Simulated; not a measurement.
# CaIr2Sb2, BLYP: a self-consistent calculation at fixed positions

Program: an electronic-structure code (development build), plane waves with its own PAW datasets. The cell is a known structure type with other elements put in, at an estimated volume. It was generated, and needn't be a real material.

## Input

Lengths are in Å, energies in eV and positions fractional. Keys for the starting density, mixing and convergence are left out.

```yaml
crystal:
  lattice:
    - [4.639602, 0.0, 0.0]
    - [-2.319801, 4.018015, 0.0]
    - [0.0, 0.0, 7.546821]
  atoms:
    - { symbol: Ca, position: [0.0, 0.0, 0.0] }
    - { symbol: Ir, position: [0.3333, 0.6667, 0.6315] }
    - { symbol: Ir, position: [0.6667, 0.3333, 0.3685] }
    - { symbol: Sb, position: [0.3333, 0.6667, 0.246] }
    - { symbol: Sb, position: [0.6667, 0.3333, 0.754] }
kpoints:
  mp_grid: { grid: [5, 5, 3], shift: [0.0, 0.0, 0.5] }
magnetization:
  spin_polarized: false
scf:
  occupations: { method: cold, width: 0.149 }
  lower_state_search: "off"
hamiltonian:
  pseudopotentials: { kind: paw }
  xc: blyp
basis:
  ecutwfc: 420
```

## Result

- Free energy: -38747.3094 eV per cell, -7749.4619 eV per atom (its zero depends on the PAW datasets)
- Energy extrapolated to zero smearing: -38747.3151 eV per cell
- Valence electrons: 74
- k-points at the start of the run: 24
- Spin: not polarised

Electrons near each atom are the smooth valence density's integral over a sphere (radii in Å: Ca 1.40, Ir 1.40, Sb 1.40). The spheres may overlap, only waves up to 11 Å⁻¹ are summed, and the values aren't ionic charges.

| Atom | Electrons |
|---|---|
| Ca 1 | 8.37 |
| Ir 2 | 15.64 |
| Ir 3 | 15.64 |
| Sb 4 | 13.11 |
| Sb 5 | 13.11 |

Long-wave Fourier components of the smooth valence density, as its integral over the cell times exp(-iG·r), in electrons:

| h k l | d, Å | Re | Im |
|---|---|---|---|
| 0 0 1 | 7.547 | -11.7 | 0.00 |
| 1 0 0 | 4.018 | -16.5 | 0.00 |
| 0 1 0 | 4.018 | -16.5 | 0.00 |
| 1 -1 0 | 4.018 | -16.5 | 0.00 |
| 0 0 2 | 3.773 | -16.4 | 0.00 |
| 1 0 1 | 3.547 | 11.0 | 0.00 |
| 1 0 -1 | 3.547 | 16.4 | 0.00 |
| 0 1 1 | 3.547 | 16.4 | 0.00 |
| 0 1 -1 | 3.547 | 11.0 | 0.00 |
| 1 -1 1 | 3.547 | 16.4 | 0.00 |
| 1 -1 -1 | 3.547 | 11.0 | 0.00 |
| 0 1 2 | 2.751 | 30.6 | 0.00 |
| 0 1 -2 | 2.751 | -2.21 | 0.00 |
| 1 0 2 | 2.751 | -2.21 | 0.00 |

This state isn't known to be the ground state.
